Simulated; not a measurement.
# Au2ErSi2, r2SCAN: a self-consistent calculation at fixed positions

Program: an electronic-structure code (development build), plane waves with its own PAW datasets. The cell is strained, with displaced atoms. It was generated, and needn't be a real material.

## Input

Lengths are in Å, energies in eV and positions fractional. Keys for the starting density, mixing and convergence are left out.

```yaml
crystal:
  lattice:
    - [-0.003148, 4.244374, -0.005705]
    - [4.28037, -0.003148, 0.009977]
    - [2.126656, 2.127448, -5.070328]
  atoms:
    - { symbol: Au, position: [0.738006, 0.210554, 0.53337] }
    - { symbol: Au, position: [0.209942, 0.805877, 0.523171] }
    - { symbol: Er, position: [0.027808, 0.047554, 0.958967] }
    - { symbol: Si, position: [0.362325, 0.384723, 0.254376] }
    - { symbol: Si, position: [0.603809, 0.607964, 0.777949] }
kpoints:
  mp_grid: { grid: [5, 5, 4], shift: [0.0, 0.5, 0.0] }
magnetization:
  spin_polarized: false
scf:
  occupations: { method: fermi_dirac, width: 0.0134 }
  lower_state_search: standard
hamiltonian:
  pseudopotentials: { kind: paw }
  xc: r2scan
basis:
  ecutwfc: 500
```

## Result

- Free energy: -39703.7141 eV per cell, -7940.7428 eV per atom (its zero depends on the PAW datasets)
- Energy extrapolated to zero smearing: -39703.7009 eV per cell
- Valence electrons: 68
- k-points at the start of the run: 51
- Spin: not polarised

Electrons near each atom are the smooth valence density's integral over a sphere (radii in Å: Au 1.40, Er 1.40, Si 1.40). The spheres may overlap, only waves up to 11 Å⁻¹ are summed, and the values aren't ionic charges.

| Atom | Electrons |
|---|---|
| Au 1 | 18.21 |
| Au 2 | 18.23 |
| Er 3 | 19.98 |
| Si 4 | 3.59 |
| Si 5 | 3.73 |

Long-wave Fourier components of the smooth valence density, as its integral over the cell times exp(-iG·r), in electrons:

| h k l | d, Å | Re | Im |
|---|---|---|---|
| 0 0 1 | 5.072 | -12.9 | 10.3 |
| 0 1 0 | 3.950 | 21.5 | -5.50 |
| 0 1 1 | 3.937 | 6.84 | 1.23 |
| 1 0 1 | 3.919 | 10.5 | 1.43 |
| 1 0 0 | 3.912 | 16.2 | -2.83 |
| 1 -1 0 | 3.016 | -4.72 | -2.70 |
| 1 1 1 | 3.012 | -6.77 | -1.52 |
| 0 1 -1 | 2.659 | 5.35 | -7.87 |
| 1 0 2 | 2.648 | 16.4 | 3.80 |
| 0 1 2 | 2.647 | 18.3 | 0.82 |
| 1 0 -1 | 2.641 | 11.7 | -5.83 |
| 1 -1 1 | 2.598 | 30.9 | 5.61 |
| 1 1 0 | 2.591 | 31.5 | -3.76 |
| 1 1 2 | 2.588 | 32.5 | -4.27 |

This state isn't known to be the ground state.
